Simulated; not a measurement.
# Sb2Te3, PBE: a self-consistent calculation at fixed positions

Program: an electronic-structure code (development build), plane waves with its own PAW datasets. The cell is strained, with displaced atoms. It was generated, and needn't be a real material.

## Input

Lengths are in Å, energies in eV and positions fractional. Keys for the starting density, mixing and convergence are left out.

```yaml
crystal:
  lattice:
    - [2.232848, 3.806229, 0.033481]
    - [-2.210963, 3.793594, 0.018876]
    - [0.02748, -2.4613, 10.421312]
  atoms:
    - { symbol: Sb, position: [0.417147, 0.406112, 0.192868] }
    - { symbol: Sb, position: [0.614598, 0.559838, 0.793431] }
    - { symbol: Te, position: [0.835544, 0.775682, 0.367662] }
    - { symbol: Te, position: [0.183671, 0.272353, 0.631175] }
    - { symbol: Te, position: [0.988642, 0.01758, 0.012394] }
kpoints:
  mp_grid: { grid: [5, 5, 2], shift: [0.0, 0.0, 0.5] }
magnetization:
  spin_polarized: false
scf:
  occupations: { method: fermi_dirac }
  lower_state_search: "off"
hamiltonian:
  pseudopotentials: { kind: paw }
  xc: pbe
basis:
  ecutwfc: 420
```

## Result

- Free energy: -33909.1914 eV per cell, -6781.8383 eV per atom (its zero depends on the PAW datasets)
- Energy extrapolated to zero smearing: -33909.1824 eV per cell
- Valence electrons: 78
- k-points at the start of the run: 25
- Spin: not polarised

Electrons near each atom are the smooth valence density's integral over a sphere (radii in Å: Sb 1.40, Te 1.40). The spheres may overlap, only waves up to 11 Å⁻¹ are summed, and the values aren't ionic charges.

| Atom | Electrons |
|---|---|
| Sb 1 | 12.85 |
| Sb 2 | 12.87 |
| Te 3 | 13.98 |
| Te 4 | 13.99 |
| Te 5 | 14.02 |

Long-wave Fourier components of the smooth valence density, as the integral over the cell of the density times exp(-iG·r), in electrons:

| h k l | d, Å | Re | Im |
|---|---|---|---|
| 0 0 1 | 10.438 | 3.41 | -0.91 |
| 0 0 2 | 5.219 | -8.76 | -3.67 |
| 1 0 0 | 3.823 | 4.54 | 1.86 |
| 0 1 0 | 3.799 | -6.93 | -3.18 |
| 1 1 -1 | 3.766 | 1.91 | -0.23 |
| 1 0 -1 | 3.724 | -4.25 | 2.13 |
| 0 1 -1 | 3.716 | -1.73 | 2.33 |
| 1 1 0 | 3.704 | 1.18 | 3.69 |
| 0 0 3 | 3.479 | 11.2 | -4.34 |
| 1 0 1 | 3.469 | 2.00 | 0.41 |
| 0 1 1 | 3.440 | 11.5 | -6.29 |
| 1 1 -2 | 3.400 | 4.08 | 0.12 |
| 1 1 1 | 3.268 | 47.1 | -4.16 |
| 0 1 -2 | 3.263 | 48.3 | -2.31 |

This state isn't known to be the ground state.
